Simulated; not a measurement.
# Sb6Zr2Pt2, r2SCAN0: a self-consistent calculation at fixed positions

Program: an electronic-structure code (development build), plane waves with its own PAW datasets. The cell is a known structure type with other elements put in, at an estimated volume. It was generated, and needn't be a real material.

## Input

Lengths are in Å, energies in eV and positions fractional. Keys for the starting density, mixing and convergence are left out.

```yaml
crystal:
  lattice:
    - [3.878234, 0.0, 0.0]
    - [1.939117, -6.154113, 0.0]
    - [0.0, 0.0, -9.121772]
  atoms:
    - { symbol: Sb, position: [0.916, 0.168, 0.75] }
    - { symbol: Sb, position: [0.084, 0.832, 0.25] }
    - { symbol: Zr, position: [0.2508, 0.4984, 0.75] }
    - { symbol: Zr, position: [0.7492, 0.5016, 0.25] }
    - { symbol: Sb, position: [0.6245, 0.751, 0.9553] }
    - { symbol: Sb, position: [0.3755, 0.249, 0.4553] }
    - { symbol: Sb, position: [0.3755, 0.249, 0.0447] }
    - { symbol: Sb, position: [0.6245, 0.751, 0.5447] }
    - { symbol: Pt, position: [0.0, 0.0, 0.0] }
    - { symbol: Pt, position: [0.0, 0.0, 0.5] }
kpoints:
  mp_grid: { grid: [3, 2, 1], shift: [0, 0, 0] }
magnetization:
  spin_polarized: false
scf:
  occupations: { method: cold, width: 0.0312 }
hamiltonian:
  pseudopotentials: { kind: paw }
  xc: r2scan0
basis:
  ecutwfc: 500
```

## Result

The hybrid ran on the mesh above. Its free energy and density were then corrected to a 5×3×2 mesh, by adding the change that an r2SCAN run showed between the two meshes.

- Free energy: -72452.2746 eV per cell, -7245.2275 eV per atom (its zero depends on the PAW datasets)
- Valence electrons: 150
- k-points at the start of the run: 4
- Spin: not polarised

Electrons near each atom are the smooth valence density's integral over a sphere (radii in Å: Sb 1.40, Zr 1.40, Pt 1.40). The spheres may overlap, only waves up to 11 Å⁻¹ are summed, and the values aren't ionic charges.

| Atom | Electrons |
|---|---|
| Sb 1 | 13.44 |
| Sb 2 | 13.44 |
| Zr 3 | 9.96 |
| Zr 4 | 9.96 |
| Sb 5 | 13.38 |
| Sb 6 | 13.38 |
| Sb 7 | 13.38 |
| Sb 8 | 13.38 |
| Pt 9 | 17.70 |
| Pt 10 | 17.70 |

Long-wave Fourier components of the smooth valence density, as its integral over the cell times exp(-iG·r), in electrons:

| h k l | d, Å | Re | Im |
|---|---|---|---|
| 0 1 0 | 6.154 | 24.9 | 0.00 |
| 0 1 1 | 5.102 | 8.10 | 0.00 |
| 0 1 -1 | 5.102 | -8.10 | 0.00 |
| 0 0 2 | 4.561 | 27.7 | 0.00 |
| 1 0 0 | 3.699 | 13.9 | 0.00 |
| 1 1 0 | 3.699 | 13.9 | 0.00 |
| 0 1 2 | 3.664 | 29.9 | 0.00 |
| 0 1 -2 | 3.664 | 29.9 | 0.00 |
| 1 0 1 | 3.428 | -4.16 | 0.00 |
| 1 0 -1 | 3.428 | 4.16 | 0.00 |
| 1 1 1 | 3.428 | 4.17 | 0.00 |
| 1 1 -1 | 3.428 | -4.17 | 0.00 |
| 0 2 0 | 3.077 | -11.4 | 0.00 |
| 0 2 1 | 2.916 | 14.3 | 0.00 |

This state isn't known to be the ground state.
